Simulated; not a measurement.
# RuCuO2, r2SCAN: a self-consistent calculation at fixed positions

Program: an electronic-structure code (development build), plane waves with its own PAW datasets. The cell is a known structure type with other elements put in, then strained and with its atoms displaced. It was generated, and needn't be a real material.

## Input

Lengths are in Å, energies in eV and positions fractional. Keys for the starting density, mixing and convergence are left out.

```yaml
crystal:
  lattice:
    - [3.27897, 0.040523, -0.084323]
    - [-1.604391, 2.588691, 0.064884]
    - [-0.180297, -1.690478, 5.84496]
  atoms:
    - { symbol: Ru, position: [0.480427, 0.968279, 0.470725] }
    - { symbol: Cu, position: [0.051471, 0.060489, 0.007612] }
    - { symbol: O, position: [0.099936, 0.234748, 0.358272] }
    - { symbol: O, position: [0.879443, 0.793792, 0.684004] }
kpoints:
  mp_grid: { grid: [6, 7, 3], shift: [0.0, 0.5, 0.0] }
magnetization:
  spin_polarized: false
scf:
  occupations: { method: methfessel_paxton, width: 0.295 }
  lower_state_search: "off"
hamiltonian:
  pseudopotentials: { kind: paw }
  xc: r2scan
basis:
  ecutwfc: 500
```

## Result

- Free energy: -13655.5852 eV per cell, -3413.8963 eV per atom (its zero depends on the PAW datasets)
- Energy extrapolated to zero smearing: -13655.5755 eV per cell
- Valence electrons: 47
- k-points at the start of the run: 64
- Spin: not polarised

Electrons near each atom are the smooth valence density's integral over a sphere (radii in Å: Ru 1.40, Cu 1.40, O 0.95). The spheres may overlap, only waves up to 11 Å⁻¹ are summed, and the values aren't ionic charges.

| Atom | Electrons |
|---|---|
| Ru 1 | 15.64 |
| Cu 2 | 18.44 |
| O 3 | 5.86 |
| O 4 | 5.65 |

Long-wave Fourier components of the smooth valence density, as its integral over the cell times exp(-iG·r), in electrons:

| h k l | d, Å | Re | Im |
|---|---|---|---|
| 0 0 1 | 5.853 | -1.73 | -2.51 |
| 0 0 2 | 2.927 | 19.1 | 3.01 |
| 1 0 0 | 2.757 | 10.8 | -5.11 |
| 1 -1 0 | 2.731 | 11.4 | 2.45 |
| 1 0 -1 | 2.702 | 23.1 | -4.08 |
| 1 -1 1 | 2.577 | 22.8 | 1.07 |
| 0 1 -1 | 2.573 | 10.3 | -4.23 |
| 0 1 0 | 2.513 | 21.6 | -3.44 |
| 1 -1 -1 | 2.383 | 13.4 | -2.62 |
| 1 0 1 | 2.328 | 12.1 | -1.91 |
| 1 0 -2 | 2.232 | -0.53 | -3.17 |
| 0 1 -2 | 2.225 | 12.2 | -5.78 |
| 0 1 1 | 2.112 | -0.85 | -6.00 |
| 1 -1 2 | 2.107 | 0.03 | -1.63 |

This state isn't known to be the ground state.
